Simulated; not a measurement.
# Pd2S4, r2SCAN: a self-consistent calculation at fixed positions

Program: an electronic-structure code (development build), plane waves with its own PAW datasets. The cell is a known structure type with other elements put in, at an estimated volume. It was generated, and needn't be a real material.

## Input

Lengths are in Å, energies in eV and positions fractional. Keys for the starting density, mixing and convergence are left out.

```yaml
crystal:
  lattice:
    - [3.599332, 0.0, 0.0]
    - [0.0, 3.15532, 0.0]
    - [0.0, 0.0, 10.391771]
  atoms:
    - { symbol: Pd, position: [0.0, 0.5, 0.0], spin: 1.0 }
    - { symbol: Pd, position: [0.5, 0.0, 0.5], spin: 1.0 }
    - { symbol: S, position: [0.173, 0.0, 0.132] }
    - { symbol: S, position: [0.327, 0.5, 0.632] }
    - { symbol: S, position: [0.673, 0.5, 0.368] }
    - { symbol: S, position: [0.827, 0.0, 0.868] }
kpoints:
  mp_grid: { grid: [5, 6, 2], shift: [0.0, 0.0, 0.0] }
magnetization:
  spin_polarized: true
  magnetic_field: 16.2
scf:
  occupations: { method: cold, width: 0.0252 }
hamiltonian:
  pseudopotentials: { kind: paw }
  xc: r2scan
basis:
  ecutwfc: 500
```

## Result

- Free energy: -17592.2443 eV per cell, -2932.0407 eV per atom (its zero depends on the PAW datasets)
- Energy extrapolated to zero smearing: -17592.2443 eV per cell
- Valence electrons: 60
- k-points at the start of the run: 32 (the crystal's symmetry wasn't imposed)
- Spin: collinear
- Total spin moment of the cell: about 0.0 μB

Electrons near each atom are the smooth valence density's integral over a sphere (radii in Å: Pd 1.40, S 1.32). The spheres may overlap, only waves up to 11 Å⁻¹ are summed, and the values aren't ionic charges. The spin moments are the program's own, from other spheres that don't overlap.

| Atom | Electrons | Spin moment, μB |
|---|---|---|
| Pd 1 | 17.97 | 0.00 |
| Pd 2 | 17.97 | 0.00 |
| S 3 | 5.45 | -0.23 |
| S 4 | 5.45 | 0.23 |
| S 5 | 5.45 | -0.23 |
| S 6 | 5.45 | 0.23 |

Long-wave Fourier components of the smooth valence density, as the integral over the cell of the density times exp(-iG·r), in electrons:

| h k l | d, Å | Re | Im |
|---|---|---|---|
| 0 0 2 | 5.196 | 29.0 | 0.00 |
| 1 0 1 | 3.401 | 29.1 | 0.00 |
| 1 0 -1 | 3.401 | 29.1 | 0.00 |
| 0 1 1 | 3.019 | -16.3 | 0.00 |
| 0 1 -1 | 3.019 | -16.3 | 0.00 |
| 1 0 2 | 2.959 | -8.77 | 0.00 |
| 1 0 -2 | 2.959 | 8.77 | 0.00 |
| 0 0 4 | 2.598 | 12.9 | 0.00 |
| 1 0 3 | 2.496 | 17.1 | 0.00 |
| 1 0 -3 | 2.496 | 17.1 | 0.00 |
| 1 1 0 | 2.373 | -15.7 | 0.00 |
| 1 -1 0 | 2.373 | -15.7 | 0.00 |
| 0 1 3 | 2.333 | -22.6 | 0.00 |
| 0 1 -3 | 2.333 | -22.6 | 0.00 |

This state isn't known to be the ground state.
